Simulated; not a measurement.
# SrTiO3, r2SCAN: a self-consistent calculation at fixed positions

Program: an electronic-structure code (development build), plane waves with its own PAW datasets. The cell is strained, with displaced atoms. It was generated, and needn't be a real material.

## Input

Lengths are in Å, energies in eV and positions fractional. Keys for the starting density, mixing and convergence are left out.

```yaml
crystal:
  lattice:
    - [3.960924, -0.014384, -0.040391]
    - [-0.014384, 3.99059, 0.045841]
    - [-0.040391, 0.045841, 3.900159]
  atoms:
    - { symbol: Sr, position: [0.497814, 0.483641, 0.514708] }
    - { symbol: Ti, position: [0.012738, 0.011016, 0.001619] }
    - { symbol: O, position: [0.50675, 0.017314, 0.978007] }
    - { symbol: O, position: [0.975584, 0.487149, 0.00501] }
    - { symbol: O, position: [0.984531, 0.029975, 0.506531] }
kpoints:
  mp_grid: { grid: [5, 5, 5], shift: [0.0, 0.0, 0.5] }
magnetization:
  spin_polarized: true
scf:
  occupations: { method: gaussian, width: 0.0335 }
hamiltonian:
  pseudopotentials: { kind: paw }
  xc: r2scan
basis:
  ecutwfc: 500
```

## Result

- Free energy: -7774.4372 eV per cell, -1554.8874 eV per atom (its zero depends on the PAW datasets)
- Energy extrapolated to zero smearing: -7774.4372 eV per cell
- Valence electrons: 40
- k-points at the start of the run: 63
- Spin: collinear, with every site's spin moment under 0.01 μB

Electrons near each atom are the smooth valence density's integral over a sphere (radii in Å: Sr 1.40, Ti 1.40, O 0.95). The spheres may overlap, only waves up to 11 Å⁻¹ are summed, and the values aren't ionic charges.

| Atom | Electrons |
|---|---|
| Sr 1 | 8.03 |
| Ti 2 | 11.84 |
| O 3 | 5.75 |
| O 4 | 5.75 |
| O 5 | 5.77 |

Long-wave Fourier components of the smooth valence density, as its integral over the cell times exp(-iG·r), in electrons:

| h k l | d, Å | Re | Im |
|---|---|---|---|
| 0 1 0 | 3.990 | 7.55 | -3.22 |
| 1 0 0 | 3.960 | 7.53 | 0.76 |
| 0 0 1 | 3.899 | 7.59 | 1.25 |
| 0 1 1 | 2.821 | 6.78 | 0.41 |
| 1 -1 0 | 2.820 | 6.52 | 0.17 |
| 1 0 -1 | 2.807 | 6.64 | 0.95 |
| 1 1 0 | 2.801 | 6.68 | -1.28 |
| 0 1 -1 | 2.757 | 6.37 | -0.50 |
| 1 0 1 | 2.750 | 6.45 | -1.06 |
| 1 -1 -1 | 2.319 | -8.33 | -1.31 |
| 1 1 1 | 2.277 | -8.28 | -1.17 |
| 1 1 -1 | 2.273 | -8.00 | -1.16 |
| 1 -1 1 | 2.252 | -7.94 | -1.30 |
| 0 2 0 | 1.995 | 15.7 | -1.47 |

This state isn't known to be the ground state.
